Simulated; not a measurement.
# Pr2Co2SiC, r2SCAN +U: a self-consistent calculation at fixed positions

Program: an electronic-structure code (development build), plane waves with its own PAW datasets. The cell matches entry 4338730 of the Crystallography Open Database, at 0.998 times its volume per atom.

## Input

Lengths are in Å, energies in eV and positions fractional. Keys for the starting density, mixing and convergence are left out.

```yaml
crystal:
  lattice:
    - [-2.00000038, 3.0510911, 4.49146912]
    - [2.00000038, -3.0510911, 4.49146912]
    - [2.00000038, 3.0510911, -4.49146912]
  atoms:
    - { symbol: Pr, position: [0.30991, 0.80991, 0.5], spin: 2.0 }
    - { symbol: Pr, position: [0.69009, 0.19009, 0.5], spin: 2.0 }
    - { symbol: Co, position: [0.7956, 0.5, 0.2956], spin: 3.0 }
    - { symbol: Co, position: [0.2044, 0.5, 0.7044], spin: 3.0 }
    - { symbol: Si, position: [0.0, 0.0, 0.0] }
    - { symbol: C, position: [0.5, 0.5, 0.0] }
  symmetry: { detect: false, time_reversal: true }
kpoints:
  mp_grid: { grid: [4, 5, 5], shift: [0.0, 0.0, 0.5] }
magnetization:
  spin_polarized: true
scf:
  occupations: { method: gaussian, width: 0.0181 }
  lower_state_search: "off"
hamiltonian:
  pseudopotentials: { kind: paw }
  xc: r2scan
  hubbard:
    projectors: all-electron-ortho-atomic
    sites:
      - { species: Co, l: d, u_eff: 5.53 }
      - { species: Pr, l: f, u_eff: 4.99 }
basis:
  ecutwfc: 500
```

## Result

- Free energy: -25047.2883 eV per cell, -4174.5481 eV per atom (its zero depends on the PAW datasets)
- Energy extrapolated to zero smearing: -25047.2882 eV per cell
- Valence electrons: 68
- k-points at the start of the run: 51
- Spin: collinear
- Total spin moment of the cell: about 8.7 μB

Electrons near each atom are the smooth valence density's integral over a sphere (radii in Å: Pr 1.40, Co 1.39, Si 1.40, C 1.06). The spheres may overlap, only waves up to 11 Å⁻¹ are summed, and the values aren't ionic charges. The spin moments are the program's own, from other spheres that don't overlap.

| Atom | Electrons | Spin moment, μB |
|---|---|---|
| Pr 1 | 10.41 | 2.08 |
| Pr 2 | 10.41 | 2.08 |
| Co 3 | 17.15 | 1.65 |
| Co 4 | 17.15 | 1.65 |
| Si 5 | 3.54 | -0.08 |
| C 6 | 4.04 | -0.12 |

Long-wave Fourier components of the smooth valence density, as its integral over the cell times exp(-iG·r), in electrons:

| h k l | d, Å | Re | Im |
|---|---|---|---|
| 0 1 -1 | 5.048 | 0.94 | 0.00 |
| 1 0 0 | 5.048 | 0.95 | 0.00 |
| 1 1 -1 | 4.492 | 22.6 | 0.00 |
| 1 0 -1 | 3.654 | -23.4 | 0.02 |
| 0 1 0 | 3.654 | -23.4 | -0.02 |
| 1 -1 0 | 3.345 | -16.1 | -0.01 |
| 0 0 1 | 3.345 | -16.1 | 0.01 |
| 1 -1 1 | 3.051 | -6.17 | 0.00 |
| 1 2 -2 | 2.688 | 13.8 | 0.00 |
| 2 1 -1 | 2.688 | 13.8 | 0.00 |
| 0 2 -1 | 2.683 | 2.95 | 0.02 |
| 1 1 -2 | 2.683 | 2.95 | -0.02 |
| 2 0 -1 | 2.683 | 2.95 | -0.02 |
| 1 1 0 | 2.683 | 2.95 | 0.02 |

This state isn't known to be the ground state. An open f shell has many self-consistent states, and a run often ends in a higher one.
